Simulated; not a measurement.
# As8S8F, r2SCAN: a self-consistent calculation at fixed positions

Program: an electronic-structure code (development build), plane waves with its own PAW datasets. The cell is a crystal's, with a point defect. It was generated, and needn't be a real material.

## Input

Lengths are in Å, energies in eV and positions fractional. Keys for the starting density, mixing and convergence are left out.

```yaml
crystal:
  lattice:
    - [5.006175, 4.652039, -0.117615]
    - [5.038117, -4.685948, 0.000103]
    - [1.974994, 0.103192, -8.582854]
  atoms:
    - { symbol: As, position: [0.190055, 0.800446, 0.943869] }
    - { symbol: As, position: [0.231345, 0.797986, 0.516318] }
    - { symbol: As, position: [0.753605, 0.22568, 0.058901] }
    - { symbol: As, position: [0.82516, 0.203744, 0.440358] }
    - { symbol: As, position: [0.255882, 0.417167, 0.858198] }
    - { symbol: As, position: [0.560007, 0.768426, 0.604216] }
    - { symbol: As, position: [0.707727, 0.553792, 0.16493] }
    - { symbol: As, position: [0.434844, 0.241988, 0.403618] }
    - { symbol: S, position: [0.075011, 0.940644, 0.762381] }
    - { symbol: S, position: [0.93694, 0.111931, 0.257326] }
    - { symbol: S, position: [0.503612, 0.889301, 0.846065] }
    - { symbol: S, position: [0.145357, 0.490207, 0.647516] }
    - { symbol: S, position: [0.47908, 0.143869, 0.123415] }
    - { symbol: S, position: [0.927723, 0.495718, 0.288807] }
    - { symbol: S, position: [0.560382, 0.413887, 0.784595] }
    - { symbol: S, position: [0.451351, 0.59603, 0.241722] }
    - { symbol: F, position: [0.162386, 0.229889, 0.522119] }
kpoints:
  mp_grid: { grid: [3, 3, 2], shift: [0.0, 0.5, 0.0] }
magnetization:
  spin_polarized: false
scf:
  occupations: { method: fermi_dirac, width: 0.0325 }
  lower_state_search: "off"
hamiltonian:
  pseudopotentials: { kind: paw }
  xc: r2scan
total_charge: 1
basis:
  ecutwfc: 500
```

## Result

- Free energy: -46970.1301 eV per cell, -2762.9488 eV per atom (its zero depends on the PAW datasets)
- Energy extrapolated to zero smearing: -46970.1256 eV per cell
- Valence electrons: 174
- k-points at the start of the run: 10
- Spin: not polarised

Electrons near each atom are the smooth valence density's integral over a sphere (radii in Å: As 1.40, S 1.32, F 0.96). The spheres may overlap, only waves up to 11 Å⁻¹ are summed, and the values aren't ionic charges.

| Atom | Electrons |
|---|---|
| As 1 | 14.33 |
| As 2 | 13.88 |
| As 3 | 14.39 |
| As 4 | 14.57 |
| As 5 | 14.38 |
| As 6 | 13.78 |
| As 7 | 15.22 |
| As 8 | 13.75 |
| S 9 | 5.48 |
| S 10 | 5.95 |
| S 11 | 5.27 |
| S 12 | 5.45 |
| S 13 | 5.50 |
| S 14 | 5.60 |
| S 15 | 5.36 |
| S 16 | 5.97 |
| F 17 | 6.69 |

Long-wave Fourier components of the smooth valence density, as its integral over the cell times exp(-iG·r), in electrons:

| h k l | d, Å | Re | Im |
|---|---|---|---|
| 0 0 1 | 8.557 | -10.0 | -3.82 |
| 0 1 0 | 6.789 | -10.4 | -11.6 |
| 1 0 0 | 6.705 | -15.2 | -9.21 |
| 1 0 1 | 5.811 | 37.8 | 7.94 |
| 0 1 1 | 5.741 | -35.6 | 7.61 |
| 0 1 -1 | 4.978 | 13.7 | -1.49 |
| 1 1 0 | 4.881 | 30.0 | -8.15 |
| 1 0 -1 | 4.869 | -32.0 | 8.37 |
| 1 1 1 | 4.749 | 0.39 | 2.71 |
| 1 -1 0 | 4.668 | -16.6 | 2.49 |
| 0 0 2 | 4.279 | 21.7 | 4.52 |
| 1 -1 1 | 4.142 | -23.7 | -8.67 |
| 1 -1 -1 | 4.054 | 14.1 | -16.0 |
| 1 0 2 | 3.944 | 33.0 | -5.10 |

This state isn't known to be the ground state.
